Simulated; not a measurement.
# Zn2Pd2, PBE0: a self-consistent calculation at fixed positions

Program: an electronic-structure code (development build), plane waves with its own PAW datasets. The cell matches entry 1538775 of the Crystallography Open Database, at 0.983 times its volume per atom.

## Input

Lengths are in Å, energies in eV and positions fractional. Keys for the starting density, mixing and convergence are left out.

```yaml
crystal:
  lattice:
    - [4.07694178, 0.0, 0.0]
    - [0.0, 4.07694178, 0.0]
    - [0.0, 0.0, 3.32718224]
  atoms:
    - { symbol: Zn, position: [0.0, 0.5, 0.5] }
    - { symbol: Zn, position: [0.5, 0.0, 0.5] }
    - { symbol: Pd, position: [0.0, 0.0, 0.0], spin: 1.0 }
    - { symbol: Pd, position: [0.5, 0.5, 0.0], spin: 1.0 }
kpoints:
  mp_grid: { grid: [3, 3, 3], shift: [0, 0, 0] }
magnetization:
  spin_polarized: true
scf:
  occupations: { method: fermi_dirac, width: 0.0502 }
hamiltonian:
  pseudopotentials: { kind: paw }
  xc: pbe0
basis:
  ecutwfc: 420
```

## Result

The hybrid ran on the mesh above. Its free energy and density were then corrected to a 5×5×5 mesh, by adding the change that a PBE run showed between the two meshes.

- Free energy: -20590.1483 eV per cell, -5147.5371 eV per atom (its zero depends on the PAW datasets)
- Valence electrons: 60
- k-points at the start of the run: 6
- Spin: collinear
- Total spin moment of the cell: about -0.1 μB

Electrons near each atom are the smooth valence density's integral over a sphere (radii in Å: Zn 1.40, Pd 1.40). The spheres may overlap, only waves up to 11 Å⁻¹ are summed, and the values aren't ionic charges. The spin moments are the program's own, from other spheres that don't overlap.

| Atom | Electrons | Spin moment, μB |
|---|---|---|
| Zn 1 | 11.46 | -0.01 |
| Zn 2 | 11.46 | -0.01 |
| Pd 3 | 17.50 | -0.01 |
| Pd 4 | 17.50 | -0.01 |

Long-wave Fourier components of the smooth valence density, as its integral over the cell times exp(-iG·r), in electrons:

| h k l | d, Å | Re | Im |
|---|---|---|---|
| 0 0 1 | 3.327 | 7.41 | 0.00 |
| 1 1 0 | 2.883 | 6.07 | 0.00 |
| 1 -1 0 | 2.883 | 6.07 | 0.00 |
| 1 1 1 | 2.179 | 30.4 | 0.00 |
| 1 1 -1 | 2.179 | 30.4 | 0.00 |
| 1 -1 1 | 2.179 | 30.4 | 0.00 |
| 1 -1 -1 | 2.179 | 30.4 | 0.00 |
| 0 2 0 | 2.038 | 28.3 | 0.00 |
| 2 0 0 | 2.038 | 28.3 | 0.00 |
| 0 2 1 | 1.738 | 0.30 | 0.00 |
| 0 2 -1 | 1.738 | 0.30 | 0.00 |
| 2 0 1 | 1.738 | 0.30 | 0.00 |
| 2 0 -1 | 1.738 | 0.30 | 0.00 |
| 0 0 2 | 1.664 | 21.6 | 0.00 |

This state isn't known to be the ground state.
